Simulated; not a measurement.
# F8Ag2Ir2, a composed functional: a self-consistent calculation at fixed positions

Program: an electronic-structure code (development build), plane waves with its own PAW datasets. The cell is a known structure type with other elements put in, then strained and with its atoms displaced. It was generated, and needn't be a real material.

## Input

Lengths are in Å, energies in eV and positions fractional. Keys for the starting density, mixing and convergence are left out.

```yaml
crystal:
  lattice:
    - [-0.033669, 5.380119, -0.065631]
    - [5.090538, -0.033669, 0.011928]
    - [2.517066, 2.735776, -5.063051]
  atoms:
    - { symbol: F, position: [0.818581, 0.317876, 0.754396] }
    - { symbol: F, position: [0.281057, 0.464746, 0.744921] }
    - { symbol: F, position: [0.447021, 0.958468, 0.734033] }
    - { symbol: F, position: [0.963683, 0.803231, 0.738445] }
    - { symbol: F, position: [0.710307, 0.559673, 0.247548] }
    - { symbol: F, position: [0.206854, 0.697401, 0.257453] }
    - { symbol: F, position: [0.048407, 0.196135, 0.243129] }
    - { symbol: F, position: [0.553946, 0.05065, 0.255453] }
    - { symbol: Ag, position: [0.505177, 0.016005, 0.99616] }
    - { symbol: Ag, position: [0.00742, 0.480184, 0.997404] }
    - { symbol: Ir, position: [0.265909, 0.245992, 0.488429] }
    - { symbol: Ir, position: [0.751417, 0.727957, 0.499961] }
kpoints:
  mp_grid: { grid: [4, 4, 4], shift: [0.5, 0.0, 0.5] }
magnetization:
  spin_polarized: false
scf:
  occupations: { method: fermi_dirac, width: 0.0186 }
  lower_state_search: "off"
hamiltonian:
  pseudopotentials: { kind: paw }
  xc: { exchange: r2scan, correlation: pbesol }
basis:
  ecutwfc: 500
```

## Result

- Free energy: -45619.0511 eV per cell, -3801.5876 eV per atom (its zero depends on the PAW datasets)
- Energy extrapolated to zero smearing: -45619.0463 eV per cell
- Valence electrons: 128
- k-points at the start of the run: 32
- Spin: not polarised

Electrons near each atom are the smooth valence density's integral over a sphere (radii in Å: F 0.96, Ag 1.40, Ir 1.40). The spheres may overlap, only waves up to 11 Å⁻¹ are summed, and the values aren't ionic charges.

| Atom | Electrons |
|---|---|
| F 1 | 6.84 |
| F 2 | 7.00 |
| F 3 | 6.78 |
| F 4 | 6.78 |
| F 5 | 6.82 |
| F 6 | 6.82 |
| F 7 | 6.88 |
| F 8 | 6.83 |
| Ag 9 | 19.27 |
| Ag 10 | 20.05 |
| Ir 11 | 15.50 |
| Ir 12 | 15.50 |

Long-wave Fourier components of the smooth valence density, as its integral over the cell times exp(-iG·r), in electrons:

| h k l | d, Å | Re | Im |
|---|---|---|---|
| 0 0 1 | 5.035 | 3.35 | -0.38 |
| 1 0 1 | 4.793 | 2.14 | 1.71 |
| 1 0 0 | 4.697 | 0.54 | -1.02 |
| 0 1 0 | 4.551 | -1.78 | -2.79 |
| 0 1 1 | 4.535 | -0.15 | -5.19 |
| 1 -1 0 | 3.721 | -16.1 | -1.35 |
| 1 1 1 | 3.674 | -13.4 | 0.48 |
| 1 -1 1 | 3.022 | -43.8 | 1.78 |
| 1 1 2 | 2.987 | -44.2 | -0.41 |
| 1 -1 -1 | 2.964 | -43.7 | 6.80 |
| 1 1 0 | 2.949 | -44.9 | -0.58 |
| 1 0 2 | 2.880 | -1.50 | 0.23 |
| 1 0 -1 | 2.817 | 0.92 | -0.75 |
| 0 1 -1 | 2.808 | 1.24 | -2.96 |

This state isn't known to be the ground state.
